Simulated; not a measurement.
# Se4Co3, HSE06: a self-consistent calculation at fixed positions

Program: an electronic-structure code (development build), plane waves with its own PAW datasets. The cell matches entry 9012804 of the Crystallography Open Database, at 1.011 times its volume per atom.

## Input

Lengths are in Å, energies in eV and positions fractional. Keys for the starting density, mixing and convergence are left out.

```yaml
crystal:
  lattice:
    - [0.0, 3.586771, 0.0]
    - [5.988107, -1.793385, 0.0]
    - [3.016553, 0.0, -5.369938]
  atoms:
    - { symbol: Se, position: [0.6181, 0.2362, 0.041] }
    - { symbol: Se, position: [0.3819, 0.7638, 0.959] }
    - { symbol: Se, position: [0.1346, 0.2692, 0.54] }
    - { symbol: Se, position: [0.8654, 0.7308, 0.46] }
    - { symbol: Co, position: [0.5, 0.0, 0.5] }
    - { symbol: Co, position: [0.7567, 0.5134, 0.222] }
    - { symbol: Co, position: [0.2433, 0.4866, 0.778] }
kpoints:
  mp_grid: { grid: [4, 2, 2], shift: [0, 0, 0] }
magnetization:
  spin_polarized: false
scf:
  occupations: { method: fermi_dirac, width: 0.0755 }
hamiltonian:
  pseudopotentials: { kind: paw }
  xc: hse06
basis:
  ecutwfc: 420
```

## Result

The hybrid ran on the mesh above. Its free energy and density were then corrected to a 5×4×4 mesh, by adding the change that a PBE run showed between the two meshes.

- Free energy: -37255.8191 eV per cell, -5322.2599 eV per atom (its zero depends on the PAW datasets)
- Valence electrons: 115
- k-points at the start of the run: 12
- Spin: not polarised

Electrons near each atom are the smooth valence density's integral over a sphere (radii in Å: Se 1.40, Co 1.39). The spheres may overlap, only waves up to 11 Å⁻¹ are summed, and the values aren't ionic charges.

| Atom | Electrons |
|---|---|
| Se 1 | 15.15 |
| Se 2 | 15.15 |
| Se 3 | 15.15 |
| Se 4 | 15.15 |
| Co 5 | 16.77 |
| Co 6 | 16.90 |
| Co 7 | 16.90 |

Long-wave Fourier components of the smooth valence density, as its integral over the cell times exp(-iG·r), in electrons:

| h k l | d, Å | Re | Im |
|---|---|---|---|
| 0 0 1 | 5.370 | -9.88 | 0.00 |
| 0 1 1 | 5.239 | -12.7 | 0.00 |
| 0 1 0 | 5.221 | -16.0 | 0.00 |
| 1 0 0 | 3.392 | -13.9 | 0.00 |
| 1 -1 0 | 3.392 | -13.9 | 0.00 |
| 1 0 1 | 3.099 | 16.1 | 0.00 |
| 1 -1 -1 | 3.099 | 16.1 | 0.00 |
| 0 1 2 | 3.078 | 15.4 | 0.00 |
| 0 1 -1 | 3.067 | -14.8 | 0.00 |
| 0 2 1 | 2.994 | -14.9 | 0.00 |
| 0 0 2 | 2.685 | 24.7 | 0.00 |
| 1 -1 1 | 2.682 | -45.7 | 0.00 |
| 1 0 -1 | 2.682 | -45.7 | 0.00 |
| 1 1 1 | 2.649 | 22.7 | 0.00 |

This state isn't known to be the ground state.
